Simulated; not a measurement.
# Tb2, LDA: a self-consistent calculation at fixed positions

Program: an electronic-structure code (development build), plane waves with its own PAW datasets. The cell is a known structure type with other elements put in, then strained and with its atoms displaced. It was generated, and needn't be a real material.

## Input

Lengths are in Å, energies in eV and positions fractional. Keys for the starting density, mixing and convergence are left out.

```yaml
crystal:
  lattice:
    - [1.762509, 3.198259, -0.009164]
    - [-1.900789, 3.278095, 0.045868]
    - [-0.087306, 0.033619, 6.125726]
  atoms:
    - { symbol: Tb, position: [0.364095, 0.336104, 0.270316] }
    - { symbol: Tb, position: [0.673315, 0.726967, 0.786244] }
kpoints:
  mp_grid: { grid: [6, 6, 3], shift: [0.0, 0.5, 0.0] }
magnetization:
  spin_polarized: false
scf:
  occupations: { method: fermi_dirac, width: 0.0395 }
  lower_state_search: "off"
hamiltonian:
  pseudopotentials: { kind: paw }
  xc: lda
basis:
  ecutwfc: 420
```

## Result

- Free energy: -19457.0171 eV per cell, -9728.5085 eV per atom (its zero depends on the PAW datasets)
- Energy extrapolated to zero smearing: -19456.7783 eV per cell
- Valence electrons: 38
- k-points at the start of the run: 54
- Spin: not polarised

Electrons near each atom are the smooth valence density's integral over a sphere (radii in Å: Tb 1.40). The spheres may overlap, only waves up to 11 Å⁻¹ are summed, and the values aren't ionic charges.

| Atom | Electrons |
|---|---|
| Tb 1 | 16.85 |
| Tb 2 | 16.85 |

Long-wave Fourier components of the smooth valence density, as its integral over the cell times exp(-iG·r), in electrons:

| h k l | d, Å | Re | Im |
|---|---|---|---|
| 0 0 1 | 6.123 | 1.64 | -0.29 |
| 0 1 0 | 3.246 | -8.08 | 1.62 |
| 1 1 0 | 3.236 | -13.7 | 4.47 |
| 1 0 0 | 3.129 | -13.4 | 1.58 |
| 0 0 2 | 3.062 | -22.0 | 8.17 |
| 0 1 1 | 2.905 | -20.2 | 7.98 |
| 1 1 1 | 2.873 | 15.5 | -8.31 |
| 1 1 -1 | 2.849 | -18.6 | 2.58 |
| 0 1 -1 | 2.832 | 20.6 | -0.42 |
| 1 0 -1 | 2.809 | 17.6 | 1.06 |
| 1 0 1 | 2.764 | -17.8 | 5.42 |
| 0 1 2 | 2.262 | 3.74 | -2.31 |
| 1 1 2 | 2.235 | 9.36 | -7.43 |
| 1 1 -2 | 2.213 | 8.96 | 0.36 |

This state isn't known to be the ground state.
